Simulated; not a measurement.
# Pd8Pb4La8, a composed functional +U: a self-consistent calculation at fixed positions

Program: an electronic-structure code (development build), plane waves with its own PAW datasets. The cell is a crystal's, with a point defect. It was generated, and needn't be a real material.

## Input

Lengths are in Å, energies in eV and positions fractional. Keys for the starting density, mixing and convergence are left out.

```yaml
crystal:
  lattice:
    - [7.931524, -0.001874, -0.005115]
    - [-0.001874, 7.904452, -0.06973]
    - [-0.005061, -0.068996, 7.837791]
  atoms:
    - { symbol: Pd, position: [0.374356, 0.849127, 0.993158] }
    - { symbol: Pd, position: [0.384646, 0.903136, 0.519901] }
    - { symbol: Pd, position: [0.088721, 0.389051, 0.006481] }
    - { symbol: Pd, position: [0.121833, 0.341762, 0.497182] }
    - { symbol: Pd, position: [0.621476, 0.110646, 0.975255] }
    - { symbol: Pd, position: [0.642216, 0.100941, 0.526016] }
    - { symbol: Pd, position: [0.876437, 0.611402, 0.025273] }
    - { symbol: Pd, position: [0.89792, 0.639994, 0.504616] }
    - { symbol: Pb, position: [0.984648, 0.013375, 0.000732] }
    - { symbol: Pb, position: [0.008906, 0.984323, 0.491633] }
    - { symbol: La, position: [0.509136, 0.501718, 0.98986] }
    - { symbol: Pb, position: [0.515844, 0.498475, 0.510143] }
    - { symbol: La, position: [0.186098, 0.701135, 0.259949] }
    - { symbol: La, position: [0.157809, 0.680386, 0.765367] }
    - { symbol: La, position: [0.30313, 0.186587, 0.246273] }
    - { symbol: Pb, position: [0.329283, 0.184386, 0.733987] }
    - { symbol: La, position: [0.830862, 0.318457, 0.276435] }
    - { symbol: La, position: [0.833254, 0.318357, 0.74959] }
    - { symbol: La, position: [0.690217, 0.814444, 0.224695] }
    - { symbol: La, position: [0.671164, 0.812308, 0.753024] }
kpoints:
  mp_grid: { grid: [3, 3, 3], shift: [0.0, 0.5, 0.5] }
magnetization:
  spin_polarized: false
scf:
  occupations: { method: fermi_dirac }
  lower_state_search: "off"
hamiltonian:
  pseudopotentials: { kind: paw }
  xc:
    exchange: { pbe: { weight: 1.0, kappa: 0.573, mu: 0.2363 } }
    correlation: lda
  hubbard:
    projectors: all-electron-ortho-atomic
    sites: [{ species: Pd, l: d, u_eff: 2.59 }]
basis:
  ecutwfc: 420
```

## Result

- Free energy: -154911.7207 eV per cell, -7745.5860 eV per atom (its zero depends on the PAW datasets)
- Energy extrapolated to zero smearing: -154911.4903 eV per cell
- Valence electrons: 288
- k-points at the start of the run: 14
- Spin: not polarised

Electrons near each atom are the smooth valence density's integral over a sphere (radii in Å: Pd 1.40, Pb 1.40, La 1.40). The spheres may overlap, only waves up to 11 Å⁻¹ are summed, and the values aren't ionic charges.

| Atom | Electrons |
|---|---|
| Pd 1 | 17.52 |
| Pd 2 | 17.47 |
| Pd 3 | 17.56 |
| Pd 4 | 17.51 |
| Pd 5 | 17.44 |
| Pd 6 | 17.48 |
| Pd 7 | 17.66 |
| Pd 8 | 17.49 |
| Pb 9 | 12.19 |
| Pb 10 | 12.20 |
| La 11 | 8.38 |
| Pb 12 | 12.15 |
| La 13 | 8.30 |
| La 14 | 8.31 |
| La 15 | 8.28 |
| Pb 16 | 12.08 |
| La 17 | 8.30 |
| La 18 | 8.33 |
| La 19 | 8.33 |
| La 20 | 8.35 |

Eigenvalues of the Hubbard occupation matrices (for one spin):

- Pd 1 4d: 0.92 0.93 0.93 0.94 0.95
- Pd 2 4d: 0.93 0.94 0.95 0.95 0.96
- Pd 3 4d: 0.93 0.94 0.94 0.95 0.95
- Pd 4 4d: 0.93 0.93 0.94 0.94 0.96
- Pd 5 4d: 0.93 0.94 0.94 0.95 0.95
- Pd 6 4d: 0.93 0.94 0.94 0.95 0.95
- Pd 7 4d: 0.91 0.93 0.94 0.94 0.95
- Pd 8 4d: 0.93 0.94 0.94 0.94 0.95

Long-wave Fourier components of the smooth valence density, as its integral over the cell times exp(-iG·r), in electrons:

| h k l | d, Å | Re | Im |
|---|---|---|---|
| 1 0 0 | 7.931 | 9.08 | 2.07 |
| 0 1 0 | 7.904 | 9.06 | -0.99 |
| 0 0 1 | 7.837 | -4.07 | 9.19 |
| 0 1 -1 | 5.615 | -11.0 | -1.02 |
| 1 -1 0 | 5.600 | -32.8 | 0.44 |
| 1 1 0 | 5.597 | -39.2 | -4.77 |
| 1 0 -1 | 5.578 | 1.66 | 15.5 |
| 1 0 1 | 5.571 | 3.62 | -8.04 |
| 0 1 1 | 5.516 | 0.14 | 12.6 |
| 1 1 -1 | 4.584 | 4.14 | 0.20 |
| 1 -1 1 | 4.581 | -9.27 | 1.41 |
| 1 -1 -1 | 4.532 | -12.5 | 12.1 |
| 1 1 1 | 4.526 | -4.27 | -5.00 |
| 2 0 0 | 3.966 | 14.4 | 2.42 |

This state isn't known to be the ground state.
